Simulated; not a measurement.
# Zr2Si2Se2, r2SCAN: a self-consistent calculation at fixed positions

Program: an electronic-structure code (development build), plane waves with its own PAW datasets. The cell is a known structure type with other elements put in, at an estimated volume. It was generated, and needn't be a real material.

## Input

Lengths are in Å, energies in eV and positions fractional. Keys for the starting density, mixing and convergence are left out.

```yaml
crystal:
  lattice:
    - [3.527858, 0.0, 0.0]
    - [0.0, 3.527858, 0.0]
    - [0.0, 0.0, 8.085889]
  atoms:
    - { symbol: Zr, position: [0.0, 0.5, 0.259] }
    - { symbol: Zr, position: [0.5, 0.0, 0.741] }
    - { symbol: Si, position: [0.0, 0.0, 0.0] }
    - { symbol: Si, position: [0.5, 0.5, 0.0] }
    - { symbol: Se, position: [0.0, 0.5, 0.615] }
    - { symbol: Se, position: [0.5, 0.0, 0.385] }
kpoints:
  mp_grid: { grid: [5, 5, 3], shift: [0.5, 0.5, 0.5] }
magnetization:
  spin_polarized: false
scf:
  occupations: { method: fermi_dirac }
  lower_state_search: "off"
hamiltonian:
  pseudopotentials: { kind: paw }
  xc: r2scan
basis:
  ecutwfc: 500
```

## Result

- Free energy: -20631.1911 eV per cell, -3438.5319 eV per atom (its zero depends on the PAW datasets)
- Energy extrapolated to zero smearing: -20631.1699 eV per cell
- Valence electrons: 64
- k-points at the start of the run: 12
- Spin: not polarised

Electrons near each atom are the smooth valence density's integral over a sphere (radii in Å: Zr 1.40, Si 1.40, Se 1.40). The spheres may overlap, only waves up to 11 Å⁻¹ are summed, and the values aren't ionic charges.

| Atom | Electrons |
|---|---|
| Zr 1 | 10.22 |
| Zr 2 | 10.22 |
| Si 3 | 3.76 |
| Si 4 | 3.76 |
| Se 5 | 15.37 |
| Se 6 | 15.37 |

Long-wave Fourier components of the smooth valence density, as its integral over the cell times exp(-iG·r), in electrons:

| h k l | d, Å | Re | Im |
|---|---|---|---|
| 0 0 1 | 8.086 | -17.0 | 0.00 |
| 0 0 2 | 4.043 | -8.44 | 0.00 |
| 0 1 1 | 3.233 | 0.00 | -2.27 |
| 0 1 -1 | 3.233 | 0.00 | 2.27 |
| 1 0 1 | 3.233 | 0.00 | 2.27 |
| 1 0 -1 | 3.233 | 0.00 | -2.27 |
| 0 0 3 | 2.695 | 14.5 | 0.00 |
| 0 1 2 | 2.658 | 0.00 | 18.9 |
| 0 1 -2 | 2.658 | 0.00 | -18.9 |
| 1 0 2 | 2.658 | 0.00 | -18.9 |
| 1 0 -2 | 2.658 | 0.00 | 18.9 |
| 1 1 0 | 2.495 | -27.3 | 0.00 |
| 1 -1 0 | 2.495 | -27.3 | 0.00 |
| 1 1 1 | 2.384 | 15.1 | 0.00 |

This state isn't known to be the ground state.
